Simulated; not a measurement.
# Ir2Mn6N2, PBE: a self-consistent calculation at fixed positions

Program: an electronic-structure code (development build), plane waves with its own PAW datasets. The cell is strained, with displaced atoms. It was generated, and needn't be a real material.

## Input

Lengths are in Å, energies in eV and positions fractional. Keys for the starting density, mixing and convergence are left out.

```yaml
crystal:
  lattice:
    - [7.507728, 0.107044, -0.079923]
    - [0.053522, 3.892098, -0.106101]
    - [-0.039961, -0.106101, 3.712069]
  atoms:
    - { symbol: Ir, position: [0.006991, 0.006246, 0.000312] }
    - { symbol: Ir, position: [0.495606, 0.991761, 0.005744] }
    - { symbol: Mn, position: [0.998098, 0.487629, 0.514214] }
    - { symbol: Mn, position: [0.493313, 0.497112, 0.497741] }
    - { symbol: Mn, position: [0.244147, 0.000126, 0.487025] }
    - { symbol: Mn, position: [0.746513, 0.011335, 0.513645] }
    - { symbol: Mn, position: [0.252073, 0.488756, 0.001036] }
    - { symbol: Mn, position: [0.757935, 0.508378, 0.991999] }
    - { symbol: "N", position: [0.252301, 0.499622, 0.494273] }
    - { symbol: "N", position: [0.755065, 0.499602, 0.506251] }
kpoints:
  mp_grid: { grid: [3, 5, 5], shift: [0.5, 0.5, 0.0] }
magnetization:
  spin_polarized: false
scf:
  occupations: { method: fermi_dirac }
  lower_state_search: "off"
hamiltonian:
  pseudopotentials: { kind: paw }
  xc: pbe
basis:
  ecutwfc: 420
```

## Result

- Free energy: -48032.8287 eV per cell, -4803.2829 eV per atom (its zero depends on the PAW datasets)
- Energy extrapolated to zero smearing: -48032.5961 eV per cell
- Valence electrons: 134
- k-points at the start of the run: 38
- Spin: not polarised

Electrons near each atom are the smooth valence density's integral over a sphere (radii in Å: Ir 1.40, Mn 1.40, N 1.02). The spheres may overlap, only waves up to 11 Å⁻¹ are summed, and the values aren't ionic charges.

| Atom | Electrons |
|---|---|
| Ir 1 | 16.09 |
| Ir 2 | 16.05 |
| Mn 3 | 15.56 |
| Mn 4 | 15.47 |
| Mn 5 | 15.35 |
| Mn 6 | 15.24 |
| Mn 7 | 15.61 |
| Mn 8 | 15.53 |
| N 9 | 5.37 |
| N 10 | 5.34 |

Long-wave Fourier components of the smooth valence density, as its integral over the cell times exp(-iG·r), in electrons:

| h k l | d, Å | Re | Im |
|---|---|---|---|
| 1 0 0 | 7.504 | 0.81 | -1.54 |
| 0 1 0 | 3.886 | -7.05 | -2.10 |
| 2 0 0 | 3.752 | -7.09 | 1.34 |
| 0 0 1 | 3.707 | -6.99 | 1.01 |
| 1 1 0 | 3.490 | -0.89 | -2.15 |
| 1 -1 0 | 3.413 | 0.30 | 1.16 |
| 1 0 -1 | 3.351 | 3.02 | -1.99 |
| 1 0 1 | 3.297 | -2.57 | 1.03 |
| 0 1 -1 | 2.760 | 4.50 | 3.11 |
| 2 1 0 | 2.737 | 4.34 | -3.98 |
| 2 0 -1 | 2.664 | 4.16 | 0.81 |
| 2 -1 0 | 2.664 | 4.19 | -4.05 |
| 1 1 -1 | 2.620 | -1.58 | -0.32 |
| 0 1 1 | 2.611 | 4.03 | 0.12 |

This state isn't known to be the ground state.
